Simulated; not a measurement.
# YFe3, a composed functional: a self-consistent calculation at fixed positions

Program: an electronic-structure code (development build), plane waves with its own PAW datasets. The cell is a known structure type with other elements put in, at an estimated volume. It was generated, and needn't be a real material.

## Input

Lengths are in Å, energies in eV and positions fractional. Keys for the starting density, mixing and convergence are left out.

```yaml
crystal:
  lattice:
    - [3.933445, 0.0, 0.0]
    - [0.0, 3.933445, 0.0]
    - [0.0, 0.0, 3.933445]
  atoms:
    - { symbol: "Y", position: [0.0, 0.0, 0.0] }
    - { symbol: Fe, position: [0.0, 0.5, 0.5] }
    - { symbol: Fe, position: [0.5, 0.0, 0.5] }
    - { symbol: Fe, position: [0.5, 0.5, 0.0] }
kpoints:
  mp_grid: { grid: [3, 3, 3], shift: [0, 0, 0] }
magnetization:
  spin_polarized: false
scf:
  occupations: { method: fermi_dirac }
hamiltonian:
  pseudopotentials: { kind: paw }
  xc: { preset: r2scan0, exx: 0.058 }
basis:
  ecutwfc: 500
```

## Result

The hybrid ran on the mesh above. Its free energy and density were then corrected to a 5×5×5 mesh, by adding the change that an r2SCAN run showed between the two meshes.

- Free energy: -17309.6265 eV per cell, -4327.4066 eV per atom (its zero depends on the PAW datasets)
- Valence electrons: 59
- k-points at the start of the run: 4
- Spin: not polarised

Electrons near each atom are the smooth valence density's integral over a sphere (radii in Å: Y 1.40, Fe 1.40). The spheres may overlap, only waves up to 11 Å⁻¹ are summed, and the values aren't ionic charges.

| Atom | Electrons |
|---|---|
| Y 1 | 9.21 |
| Fe 2 | 15.59 |
| Fe 3 | 15.59 |
| Fe 4 | 15.59 |

Long-wave Fourier components of the smooth valence density, as the integral over the cell of the density times exp(-iG·r), in electrons:

| h k l | d, Å | Re | Im |
|---|---|---|---|
| 0 0 1 | 3.933 | -6.11 | 0.00 |
| 0 1 0 | 3.933 | -6.11 | 0.00 |
| 1 0 0 | 3.933 | -6.11 | 0.00 |
| 0 1 1 | 2.781 | -6.12 | 0.00 |
| 0 1 -1 | 2.781 | -6.12 | 0.00 |
| 1 0 1 | 2.781 | -6.12 | 0.00 |
| 1 0 -1 | 2.781 | -6.12 | 0.00 |
| 1 1 0 | 2.781 | -6.12 | 0.00 |
| 1 -1 0 | 2.781 | -6.12 | 0.00 |
| 1 1 1 | 2.271 | 31.7 | 0.00 |
| 1 1 -1 | 2.271 | 31.7 | 0.00 |
| 1 -1 1 | 2.271 | 31.7 | 0.00 |
| 1 -1 -1 | 2.271 | 31.7 | 0.00 |
| 0 0 2 | 1.967 | 27.5 | 0.00 |

This state isn't known to be the ground state. Spin polarisation was switched off, and a magnetic state may lie much lower.
